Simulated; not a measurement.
# AsW2B2, LDA: a self-consistent calculation at fixed positions

Program: an electronic-structure code (development build), plane waves with its own PAW datasets. The cell is a known structure type with other elements put in, then strained and with its atoms displaced. It was generated, and needn't be a real material.

## Input

Lengths are in Å, energies in eV and positions fractional. Keys for the starting density, mixing and convergence are left out.

```yaml
crystal:
  lattice:
    - [0.013439, -0.003372, 3.38132]
    - [3.784129, -2.497712, 1.708046]
    - [3.727008, 2.429997, -1.678119]
  atoms:
    - { symbol: As, position: [0.98322, 0.004279, 0.98952] }
    - { symbol: W, position: [0.494365, 0.701184, 0.709222] }
    - { symbol: W, position: [0.492107, 0.297884, 0.285837] }
    - { symbol: B, position: [0.794775, 0.705787, 0.299337] }
    - { symbol: B, position: [0.207995, 0.293875, 0.701881] }
kpoints:
  mp_grid: { grid: [6, 4, 5], shift: [0.5, 0.5, 0.0] }
magnetization:
  spin_polarized: false
scf:
  occupations: { method: cold, width: 0.2602 }
  lower_state_search: "off"
hamiltonian:
  pseudopotentials: { kind: paw }
  xc: lda
basis:
  ecutwfc: 420
```

## Result

- Free energy: -25329.4914 eV per cell, -5065.8983 eV per atom (its zero depends on the PAW datasets)
- Energy extrapolated to zero smearing: -25329.4923 eV per cell
- Valence electrons: 49
- k-points at the start of the run: 60
- Spin: not polarised

Electrons near each atom are the smooth valence density's integral over a sphere (radii in Å: As 1.40, W 1.40, B 1.15). The spheres may overlap, only waves up to 11 Å⁻¹ are summed, and the values aren't ionic charges.

| Atom | Electrons |
|---|---|
| As 1 | 14.60 |
| W 2 | 12.42 |
| W 3 | 12.41 |
| B 4 | 2.86 |
| B 5 | 2.90 |

Long-wave Fourier components of the smooth valence density, as its integral over the cell times exp(-iG·r), in electrons:

| h k l | d, Å | Re | Im |
|---|---|---|---|
| 0 1 0 | 4.152 | 4.91 | -0.33 |
| 0 0 1 | 4.084 | 5.98 | 0.70 |
| 0 1 1 | 3.755 | -0.61 | 0.14 |
| 1 1 0 | 3.092 | 11.8 | 1.03 |
| 1 0 -1 | 3.074 | 11.0 | 0.52 |
| 1 1 -1 | 2.790 | -3.11 | -0.29 |
| 1 0 0 | 2.785 | -3.26 | 0.42 |
| 0 1 -1 | 2.462 | 18.3 | -0.95 |
| 1 2 0 | 2.257 | 16.5 | 0.81 |
| 0 2 1 | 2.248 | 14.9 | 0.25 |
| 1 -1 -1 | 2.241 | 16.5 | 0.72 |
| 1 1 1 | 2.233 | 16.5 | 1.63 |
| 1 0 -2 | 2.222 | 16.7 | -0.11 |
| 0 1 2 | 2.216 | 14.0 | 1.07 |

This state isn't known to be the ground state.
